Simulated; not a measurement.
# BRh3Dy, r2SCAN: a self-consistent calculation at fixed positions

Program: an electronic-structure code (development build), plane waves with its own PAW datasets. The cell matches entry 1511092 of the Crystallography Open Database, at 1.021 times its volume per atom.

## Input

Lengths are in Å, energies in eV and positions fractional. Keys for the starting density, mixing and convergence are left out.

```yaml
crystal:
  lattice:
    - [4.196814, 0.0, 0.0]
    - [0.0, 4.196814, 0.0]
    - [0.0, 0.0, 4.196814]
  atoms:
    - { symbol: B, position: [0.5, 0.5, 0.5] }
    - { symbol: Rh, position: [0.0, 0.5, 0.5] }
    - { symbol: Rh, position: [0.5, 0.0, 0.5] }
    - { symbol: Rh, position: [0.5, 0.5, 0.0] }
    - { symbol: Dy, position: [0.0, 0.0, 0.0] }
kpoints:
  mp_grid: { grid: [4, 4, 4], shift: [0.5, 0.5, 0.5] }
magnetization:
  spin_polarized: false
scf:
  occupations: { method: fermi_dirac }
  lower_state_search: standard
hamiltonian:
  pseudopotentials: { kind: paw }
  xc: r2scan
basis:
  ecutwfc: 500
```

## Result

- Free energy: -30019.5910 eV per cell, -6003.9182 eV per atom (its zero depends on the PAW datasets)
- Energy extrapolated to zero smearing: -30019.4198 eV per cell
- Valence electrons: 74
- k-points at the start of the run: 32 (the crystal's symmetry wasn't imposed)
- Spin: not polarised

Electrons near each atom are the smooth valence density's integral over a sphere (radii in Å: B 1.15, Rh 1.40, Dy 1.40). The spheres may overlap, only waves up to 11 Å⁻¹ are summed, and the values aren't ionic charges.

| Atom | Electrons |
|---|---|
| B 1 | 3.41 |
| Rh 2 | 16.48 |
| Rh 3 | 16.48 |
| Rh 4 | 16.48 |
| Dy 5 | 17.91 |

Long-wave Fourier components of the smooth valence density, as its integral over the cell times exp(-iG·r), in electrons:

| h k l | d, Å | Re | Im |
|---|---|---|---|
| 0 0 1 | 4.197 | 0.04 | 0.00 |
| 0 1 0 | 4.197 | 0.04 | 0.00 |
| 1 0 0 | 4.197 | 0.04 | 0.00 |
| 0 1 1 | 2.968 | 3.14 | 0.00 |
| 0 1 -1 | 2.968 | 3.14 | 0.00 |
| 1 0 1 | 2.968 | 3.14 | 0.00 |
| 1 0 -1 | 2.968 | 3.14 | 0.00 |
| 1 1 0 | 2.968 | 3.14 | 0.00 |
| 1 -1 0 | 2.968 | 3.14 | 0.00 |
| 1 1 1 | 2.423 | 35.6 | 0.00 |
| 1 1 -1 | 2.423 | 35.6 | 0.00 |
| 1 -1 1 | 2.423 | 35.6 | 0.00 |
| 1 -1 -1 | 2.423 | 35.6 | 0.00 |
| 0 0 2 | 2.098 | 31.1 | 0.00 |

This state isn't known to be the ground state.
